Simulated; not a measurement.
# Se3Tl2Fe2, PBE: a self-consistent calculation at fixed positions

Program: an electronic-structure code (development build), plane waves with its own PAW datasets. The cell is a crystal's, with a point defect. It was generated, and needn't be a real material.

## Input

Lengths are in Å, energies in eV and positions fractional. Keys for the starting density, mixing and convergence are left out.

```yaml
crystal:
  lattice:
    - [0.002563, 5.567768, 0.01132]
    - [6.034125, -2.781089, 0.005795]
    - [3.371664, -0.011358, -6.254333]
  atoms:
    - { symbol: Se, position: [0.410103, 0.939525, 0.285014] }
    - { symbol: Tl, position: [0.220346, 0.424548, 0.344774] }
    - { symbol: Tl, position: [0.868872, 0.687449, 0.618694] }
    - { symbol: Fe, position: [0.341373, 0.021055, 0.987178] }
    - { symbol: Fe, position: [0.82026, 0.018293, 0.02139] }
    - { symbol: Se, position: [0.212891, 0.371548, 0.933207] }
    - { symbol: Se, position: [0.867602, 0.645055, 0.091269] }
kpoints:
  mp_grid: { grid: [4, 4, 3], shift: [0.5, 0.0, 0.5] }
magnetization:
  spin_polarized: false
scf:
  occupations: { method: fermi_dirac }
  lower_state_search: "off"
hamiltonian:
  pseudopotentials: { kind: paw }
  xc: pbe
basis:
  ecutwfc: 420
```

## Result

- Free energy: -48254.3598 eV per cell, -6893.4800 eV per atom (its zero depends on the PAW datasets)
- Energy extrapolated to zero smearing: -48254.2042 eV per cell
- Valence electrons: 106
- k-points at the start of the run: 24
- Spin: not polarised

Electrons near each atom are the smooth valence density's integral over a sphere (radii in Å: Se 1.40, Tl 1.40, Fe 1.40). The spheres may overlap, only waves up to 11 Å⁻¹ are summed, and the values aren't ionic charges.

| Atom | Electrons |
|---|---|
| Se 1 | 15.23 |
| Tl 2 | 11.17 |
| Tl 3 | 11.13 |
| Fe 4 | 15.81 |
| Fe 5 | 15.46 |
| Se 6 | 14.97 |
| Se 7 | 14.92 |

Long-wave Fourier components of the smooth valence density, as its integral over the cell times exp(-iG·r), in electrons:

| h k l | d, Å | Re | Im |
|---|---|---|---|
| 0 0 1 | 6.261 | 37.2 | -18.6 |
| 0 1 1 | 5.550 | 22.1 | -16.9 |
| 0 1 0 | 5.318 | 9.71 | 7.41 |
| 1 0 0 | 4.938 | 7.87 | -12.0 |
| 1 -1 0 | 4.927 | 1.85 | -3.32 |
| 1 -1 -1 | 4.374 | 3.47 | -12.3 |
| 1 0 1 | 4.362 | -0.76 | 7.72 |
| 1 0 -1 | 3.525 | 10.1 | -8.74 |
| 0 1 2 | 3.522 | 31.7 | -6.68 |
| 1 -1 1 | 3.511 | 6.10 | 13.5 |
| 0 1 -1 | 3.347 | 9.44 | -0.05 |
| 1 1 1 | 3.250 | -16.5 | 10.1 |
| 1 -2 -1 | 3.248 | -13.1 | -4.85 |
| 0 0 2 | 3.130 | 22.7 | 1.14 |

This state isn't known to be the ground state.
